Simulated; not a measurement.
# Tl4V2O7, PBE +U: a self-consistent calculation at fixed positions

Program: an electronic-structure code (development build), plane waves with its own PAW datasets. The cell is disordered. It was generated, and needn't be a real material. It carries a charge of -2 e.

## Input

Lengths are in Å, energies in eV and positions fractional. Keys for the starting density, mixing and convergence are left out.

```yaml
crystal:
  lattice:
    - [6.141105, 0.361352, 0.229532]
    - [0.764687, 6.864333, 0.165097]
    - [-0.008685, -0.249739, 5.704491]
  atoms:
    - { symbol: Tl, position: [0.794845, 0.053894, 0.403801] }
    - { symbol: Tl, position: [0.082714, 0.215313, 0.769227] }
    - { symbol: Tl, position: [0.076524, 0.67347, 0.597761] }
    - { symbol: Tl, position: [0.185093, 0.824602, 0.093592] }
    - { symbol: V, position: [0.264784, 0.306878, 0.26215] }
    - { symbol: V, position: [0.606239, 0.991883, 0.911182] }
    - { symbol: O, position: [0.772551, 0.702258, 0.247947] }
    - { symbol: O, position: [0.710279, 0.584231, 0.781875] }
    - { symbol: O, position: [0.395761, 0.003276, 0.520172] }
    - { symbol: O, position: [0.46802, 0.713733, 0.435826] }
    - { symbol: O, position: [0.557245, 0.507743, 0.090439] }
    - { symbol: O, position: [0.602624, 0.330553, 0.697147] }
    - { symbol: O, position: [0.97452, 0.5426, 0.000903] }
kpoints:
  mp_grid: { grid: [3, 3, 3], shift: [0.5, 0.5, 0.0] }
magnetization:
  spin_polarized: false
scf:
  occupations: { method: fermi_dirac }
  lower_state_search: "off"
hamiltonian:
  pseudopotentials: { kind: paw }
  xc: pbe
  hubbard:
    projectors: all-electron-ortho-atomic
    sites: [{ species: V, l: d, u_eff: 2.08 }]
total_charge: -2
basis:
  ecutwfc: 420
```

## Result

- Free energy: -55526.3015 eV per cell, -4271.2540 eV per atom (its zero depends on the PAW datasets)
- Energy extrapolated to zero smearing: -55526.1050 eV per cell
- Valence electrons: 122
- k-points at the start of the run: 14
- Spin: not polarised

Electrons near each atom are the smooth valence density's integral over a sphere (radii in Å: Tl 1.40, V 1.40, O 0.95). The spheres may overlap, only waves up to 11 Å⁻¹ are summed, and the values aren't ionic charges.

| Atom | Electrons |
|---|---|
| Tl 1 | 11.32 |
| Tl 2 | 11.29 |
| Tl 3 | 11.29 |
| Tl 4 | 11.28 |
| V 5 | 11.53 |
| V 6 | 11.54 |
| O 7 | 5.30 |
| O 8 | 5.26 |
| O 9 | 5.40 |
| O 10 | 5.27 |
| O 11 | 5.26 |
| O 12 | 5.33 |
| O 13 | 5.37 |

Eigenvalues of the Hubbard occupation matrices (for one spin):

- V 5 3d: 0.07 0.14 0.17 0.66 0.79
- V 6 3d: 0.08 0.12 0.17 0.62 0.85

Long-wave Fourier components of the smooth valence density, as the integral over the cell of the density times exp(-iG·r), in electrons:

| h k l | d, Å | Re | Im |
|---|---|---|---|
| 0 1 0 | 6.806 | 4.27 | 5.45 |
| 1 0 0 | 6.063 | 1.55 | -1.46 |
| 0 0 1 | 5.705 | 0.24 | 0.20 |
| 1 1 0 | 4.967 | -9.73 | 5.19 |
| 0 1 -1 | 4.429 | -11.0 | 2.07 |
| 0 1 1 | 4.318 | 1.60 | 1.56 |
| 1 0 1 | 4.234 | -8.07 | 5.10 |
| 1 -1 0 | 4.187 | -1.65 | -0.12 |
| 1 0 -1 | 4.080 | 7.10 | -2.68 |
| 1 1 1 | 3.768 | 3.34 | -6.74 |
| 1 1 -1 | 3.725 | -11.4 | -3.80 |
| 1 -1 1 | 3.444 | 3.90 | -18.2 |
| 0 2 0 | 3.403 | -2.59 | -9.44 |
| 1 -1 -1 | 3.311 | -4.58 | 6.23 |

This state isn't known to be the ground state.
